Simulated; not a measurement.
# Ge4Nd2Pd4, PBE: a self-consistent calculation at fixed positions

Program: an electronic-structure code (development build), plane waves with its own PAW datasets. The cell is a known structure type with other elements put in, at an estimated volume. It was generated, and needn't be a real material.

## Input

Lengths are in Å, energies in eV and positions fractional. Keys for the starting density, mixing and convergence are left out.

```yaml
crystal:
  lattice:
    - [0.0, 4.30466202, 0.0]
    - [8.60932404, 0.0, 0.0]
    - [2.15233051, 2.15233051, -5.11648514]
  atoms:
    - { symbol: Ge, position: [0.3765, 0.18825, 0.247] }
    - { symbol: Ge, position: [0.3765, 0.68825, 0.247] }
    - { symbol: Ge, position: [0.6235, 0.31175, 0.753] }
    - { symbol: Ge, position: [0.6235, 0.81175, 0.753] }
    - { symbol: Nd, position: [0.0, 0.0, 0.0], spin: 3.0 }
    - { symbol: Nd, position: [0.0, 0.5, 0.0], spin: 3.0 }
    - { symbol: Pd, position: [0.75, 0.125, 0.5], spin: 1.0 }
    - { symbol: Pd, position: [0.75, 0.625, 0.5], spin: 1.0 }
    - { symbol: Pd, position: [0.25, 0.375, 0.5], spin: 1.0 }
    - { symbol: Pd, position: [0.25, 0.875, 0.5], spin: 1.0 }
kpoints:
  mp_grid: { grid: [5, 3, 4], shift: [0.0, 0.5, 0.0] }
magnetization:
  spin_polarized: true
scf:
  occupations: { method: fermi_dirac, width: 0.0104 }
hamiltonian:
  pseudopotentials: { kind: paw }
  xc: pbe
basis:
  ecutwfc: 420
```

## Result

- Free energy: -59741.1174 eV per cell, -5974.1117 eV per atom (its zero depends on the PAW datasets)
- Energy extrapolated to zero smearing: -59741.1161 eV per cell
- Valence electrons: 156
- k-points at the start of the run: 31
- Spin: collinear
- Total spin moment of the cell: about 7.0 μB

Electrons near each atom are the smooth valence density's integral over a sphere (radii in Å: Ge 1.40, Nd 1.40, Pd 1.40). The spheres may overlap, only waves up to 11 Å⁻¹ are summed, and the values aren't ionic charges. The spin moments are the program's own, from other spheres that don't overlap.

| Atom | Electrons | Spin moment, μB |
|---|---|---|
| Ge 1 | 13.21 | 0.00 |
| Ge 2 | 13.21 | 0.00 |
| Ge 3 | 13.21 | 0.00 |
| Ge 4 | 13.21 | 0.00 |
| Nd 5 | 11.48 | 3.31 |
| Nd 6 | 11.48 | 3.31 |
| Pd 7 | 17.47 | 0.01 |
| Pd 8 | 17.47 | 0.01 |
| Pd 9 | 17.47 | 0.01 |
| Pd 10 | 17.47 | 0.01 |

Long-wave Fourier components of the smooth valence density, as its integral over the cell times exp(-iG·r), in electrons:

| h k l | d, Å | Re | Im |
|---|---|---|---|
| 0 0 1 | 5.117 | -39.7 | 0.00 |
| 0 2 0 | 3.968 | -14.2 | 0.00 |
| 1 0 0 | 3.968 | -14.2 | 0.00 |
| 1 0 1 | 3.968 | -14.2 | 0.00 |
| 0 2 1 | 3.968 | -14.2 | 0.00 |
| 1 2 1 | 3.044 | 5.04 | 0.00 |
| 1 -2 0 | 3.044 | 5.05 | 0.00 |
| 0 2 -1 | 2.673 | 35.9 | 0.00 |
| 1 0 2 | 2.673 | 35.9 | 0.00 |
| 1 0 -1 | 2.673 | 35.9 | 0.00 |
| 0 2 2 | 2.673 | 35.9 | 0.00 |
| 1 2 0 | 2.616 | 52.7 | 0.00 |
| 1 -2 1 | 2.616 | 52.7 | 0.00 |
| 1 2 2 | 2.616 | 52.7 | 0.00 |

This state isn't known to be the ground state. An open f shell has many self-consistent states, and a run often ends in a higher one.
